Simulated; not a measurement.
# Mn2Ir2, a composed functional: a self-consistent calculation at fixed positions

Program: an electronic-structure code (development build), plane waves with its own PAW datasets. The cell is strained, with displaced atoms. It was generated, and needn't be a real material.

## Input

Lengths are in Å, energies in eV and positions fractional. Keys for the starting density, mixing and convergence are left out.

```yaml
crystal:
  lattice:
    - [3.98248, 0.003355, 0.002492]
    - [0.003355, 3.976432, 0.008649]
    - [0.002355, 0.008174, 3.752307]
  atoms:
    - { symbol: Mn, position: [0.036583, 0.506314, 0.502199], spin: 4.5 }
    - { symbol: Mn, position: [0.521926, 0.965283, 0.422552], spin: 4.5 }
    - { symbol: Ir, position: [0.926663, 0.978887, 0.980829], spin: 1.0 }
    - { symbol: Ir, position: [0.484783, 0.38496, 0.997943], spin: 1.0 }
kpoints:
  mp_grid: { grid: [5, 5, 5], shift: [0, 0, 0] }
magnetization:
  spin_polarized: true
scf:
  occupations: { method: fermi_dirac, width: 0.0295 }
hamiltonian:
  pseudopotentials: { kind: paw }
  xc: { preset: r2scan0, exx: 0.207 }
basis:
  ecutwfc: 500
```

## Result

- Free energy: -31696.5695 eV per cell, -7924.1424 eV per atom (its zero depends on the PAW datasets)
- Energy extrapolated to zero smearing: -31696.5693 eV per cell
- Valence electrons: 64
- k-points at the start of the run: 63
- Spin: collinear
- Total spin moment of the cell: about 0.5 μB

Electrons near each atom are the smooth valence density's integral over a sphere (radii in Å: Mn 1.40, Ir 1.40). The spheres may overlap, only waves up to 11 Å⁻¹ are summed, and the values aren't ionic charges. The spin moments are the program's own, from other spheres that don't overlap.

| Atom | Electrons | Spin moment, μB |
|---|---|---|
| Mn 1 | 14.32 | -4.20 |
| Mn 2 | 14.78 | 3.84 |
| Ir 3 | 16.28 | 0.29 |
| Ir 4 | 16.29 | 0.28 |

Long-wave Fourier components of the smooth valence density, as its integral over the cell times exp(-iG·r), in electrons:

| h k l | d, Å | Re | Im |
|---|---|---|---|
| 1 0 0 | 3.982 | -1.49 | 3.27 |
| 0 1 0 | 3.976 | 2.77 | -3.52 |
| 0 0 1 | 3.752 | 1.98 | -3.72 |
| 1 1 0 | 2.816 | -5.40 | 14.0 |
| 1 -1 0 | 2.812 | -2.64 | 2.88 |
| 0 1 1 | 2.735 | 4.33 | -10.7 |
| 1 0 1 | 2.733 | -1.70 | 9.70 |
| 1 0 -1 | 2.729 | -2.08 | -1.37 |
| 0 1 -1 | 2.723 | 2.51 | -3.40 |
| 1 1 1 | 2.257 | 25.1 | 11.8 |
| 1 -1 -1 | 2.252 | 26.1 | -10.4 |
| 1 1 -1 | 2.248 | 26.6 | 2.68 |
| 1 -1 1 | 2.248 | 28.3 | -1.60 |
| 2 0 0 | 1.991 | 22.9 | 0.23 |

This state isn't known to be the ground state.
